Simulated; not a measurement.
# Pt4Ho2, PBE +U: a self-consistent calculation at fixed positions

Program: an electronic-structure code (development build), plane waves with its own PAW datasets. The cell is strained, with displaced atoms. It was generated, and needn't be a real material.

## Input

Lengths are in Å, energies in eV and positions fractional. Keys for the starting density, mixing and convergence are left out.

```yaml
crystal:
  lattice:
    - [-0.034602, 3.841833, 3.692156]
    - [3.761864, -0.036628, 3.694181]
    - [3.728863, 3.810858, -0.003627]
  atoms:
    - { symbol: Pt, position: [0.635437, 0.62614, 0.618047] }
    - { symbol: Pt, position: [0.112589, 0.629346, 0.621139] }
    - { symbol: Pt, position: [0.617954, 0.641932, 0.12325] }
    - { symbol: Pt, position: [0.622362, 0.119036, 0.634982] }
    - { symbol: Ho, position: [0.006957, 0.004186, 0.991475], spin: 4.0 }
    - { symbol: Ho, position: [0.254274, 0.247834, 0.239725], spin: -4.0 }
kpoints:
  mp_grid: { grid: [4, 4, 4], shift: [0.0, 0.5, 0.0] }
magnetization:
  spin_polarized: true
scf:
  occupations: { method: fermi_dirac }
hamiltonian:
  pseudopotentials: { kind: paw }
  xc: pbe
  hubbard:
    projectors: all-electron-ortho-atomic
    sites: [{ species: Ho, l: f, u_eff: 3.11 }]
basis:
  ecutwfc: 420
```

## Result

- Free energy: -72735.7535 eV per cell, -12122.6256 eV per atom (its zero depends on the PAW datasets)
- Energy extrapolated to zero smearing: -72735.6551 eV per cell
- Valence electrons: 114
- k-points at the start of the run: 32
- Spin: collinear
- Total spin moment of the cell: about 0.0 μB

Electrons near each atom are the smooth valence density's integral over a sphere (radii in Å: Pt 1.40, Ho 1.40). The spheres may overlap, only waves up to 11 Å⁻¹ are summed, and the values aren't ionic charges. The spin moments are the program's own, from other spheres that don't overlap.

| Atom | Electrons | Spin moment, μB |
|---|---|---|
| Pt 1 | 17.27 | 0.00 |
| Pt 2 | 17.25 | 0.00 |
| Pt 3 | 17.26 | 0.00 |
| Pt 4 | 17.25 | 0.00 |
| Ho 5 | 18.93 | 3.76 |
| Ho 6 | 18.92 | -3.77 |

Long-wave Fourier components of the smooth valence density, as its integral over the cell times exp(-iG·r), in electrons:

| h k l | d, Å | Re | Im |
|---|---|---|---|
| 0 1 0 | 4.375 | -1.31 | 4.63 |
| 1 0 0 | 4.372 | -2.99 | 3.44 |
| 0 0 1 | 4.326 | -2.19 | 4.26 |
| 1 1 1 | 4.320 | -3.70 | -4.01 |
| 1 0 1 | 3.844 | -2.94 | -0.51 |
| 0 1 1 | 3.762 | 2.06 | -0.84 |
| 1 1 0 | 3.695 | -3.10 | -0.84 |
| 1 -1 0 | 2.713 | 24.8 | -0.66 |
| 0 1 -1 | 2.666 | 24.6 | -2.42 |
| 1 1 2 | 2.665 | 24.4 | 2.39 |
| 2 1 1 | 2.662 | 24.6 | -0.98 |
| 1 0 -1 | 2.637 | 24.1 | -3.41 |
| 1 2 1 | 2.636 | 24.1 | -0.69 |
| 1 -1 1 | 2.317 | 23.7 | -20.5 |

This state isn't known to be the ground state. An open f shell has many self-consistent states, and a run often ends in a higher one.
